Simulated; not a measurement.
# Si4Pb2Lu2Cu2Dy2, PBE: a self-consistent calculation at fixed positions

Program: an electronic-structure code (development build), plane waves with its own PAW datasets. The cell is a stack of two films. It was generated, and needn't be a real material.

## Input

Lengths are in Å, energies in eV and positions fractional. Keys for the starting density, mixing and convergence are left out.

```yaml
crystal:
  lattice:
    - [4.22313, -0.019862, -0.035658]
    - [2.128763, -3.713348, -0.009822]
    - [-0.133684, -0.034664, 15.989422]
  atoms:
    - { symbol: Si, position: [0.65019, 0.383842, 0.081019] }
    - { symbol: Si, position: [0.851337, 0.795355, 0.32285] }
    - { symbol: Pb, position: [0.519335, 0.447969, 0.320824] }
    - { symbol: Pb, position: [0.002367, 0.690184, 0.06642] }
    - { symbol: Lu, position: [0.273926, 0.024108, 0.181612] }
    - { symbol: Lu, position: [0.219094, 0.052385, 0.447073] }
    - { symbol: Cu, position: [0.065651, 0.601088, 0.836664] }
    - { symbol: Cu, position: [0.419814, 0.977031, 0.595671] }
    - { symbol: Si, position: [0.118496, 0.600286, 0.607054] }
    - { symbol: Si, position: [0.369643, 0.947306, 0.813111] }
    - { symbol: Dy, position: [0.774322, 0.268091, 0.712803] }
    - { symbol: Dy, position: [0.683057, 0.31231, 0.90852] }
kpoints:
  mp_grid: { grid: [5, 5, 2], shift: [0.5, 0.0, 0.0] }
magnetization:
  spin_polarized: false
scf:
  occupations: { method: fermi_dirac }
  lower_state_search: "off"
hamiltonian:
  pseudopotentials: { kind: paw }
  xc: pbe
basis:
  ecutwfc: 420
```

## Result

- Free energy: -90273.3595 eV per cell, -7522.7800 eV per atom (its zero depends on the PAW datasets)
- Energy extrapolated to zero smearing: -90272.5695 eV per cell
- Valence electrons: 172
- k-points at the start of the run: 26
- Spin: not polarised

Electrons near each atom are the smooth valence density's integral over a sphere (radii in Å: Si 1.40, Pb 1.40, Lu 1.40, Cu 1.40, Dy 1.40). The spheres may overlap, only waves up to 11 Å⁻¹ are summed, and the values aren't ionic charges.

| Atom | Electrons |
|---|---|
| Si 1 | 3.84 |
| Si 2 | 3.66 |
| Pb 3 | 12.53 |
| Pb 4 | 12.49 |
| Lu 5 | 22.99 |
| Lu 6 | 22.86 |
| Cu 7 | 18.83 |
| Cu 8 | 18.74 |
| Si 9 | 3.29 |
| Si 10 | 3.54 |
| Dy 11 | 18.00 |
| Dy 12 | 18.13 |

Long-wave Fourier components of the smooth valence density, as its integral over the cell times exp(-iG·r), in electrons:

| h k l | d, Å | Re | Im |
|---|---|---|---|
| 0 0 1 | 15.988 | -0.11 | 8.88 |
| 0 0 2 | 7.994 | -9.05 | 3.72 |
| 0 0 3 | 5.329 | -21.8 | 0.85 |
| 0 0 4 | 3.997 | -26.7 | 12.3 |
| 0 1 0 | 3.703 | 20.2 | -17.4 |
| 1 1 0 | 3.683 | 4.94 | -24.9 |
| 1 0 0 | 3.654 | -2.10 | -22.7 |
| 0 1 1 | 3.611 | -23.9 | -13.4 |
| 0 1 -1 | 3.604 | -39.3 | 25.9 |
| 1 1 -1 | 3.599 | 29.3 | 24.2 |
| 1 1 1 | 3.579 | -8.48 | 36.0 |
| 1 0 -1 | 3.575 | 47.2 | 12.2 |
| 1 0 1 | 3.549 | -11.3 | 29.1 |
| 0 1 2 | 3.366 | 20.3 | -26.5 |

This state isn't known to be the ground state.
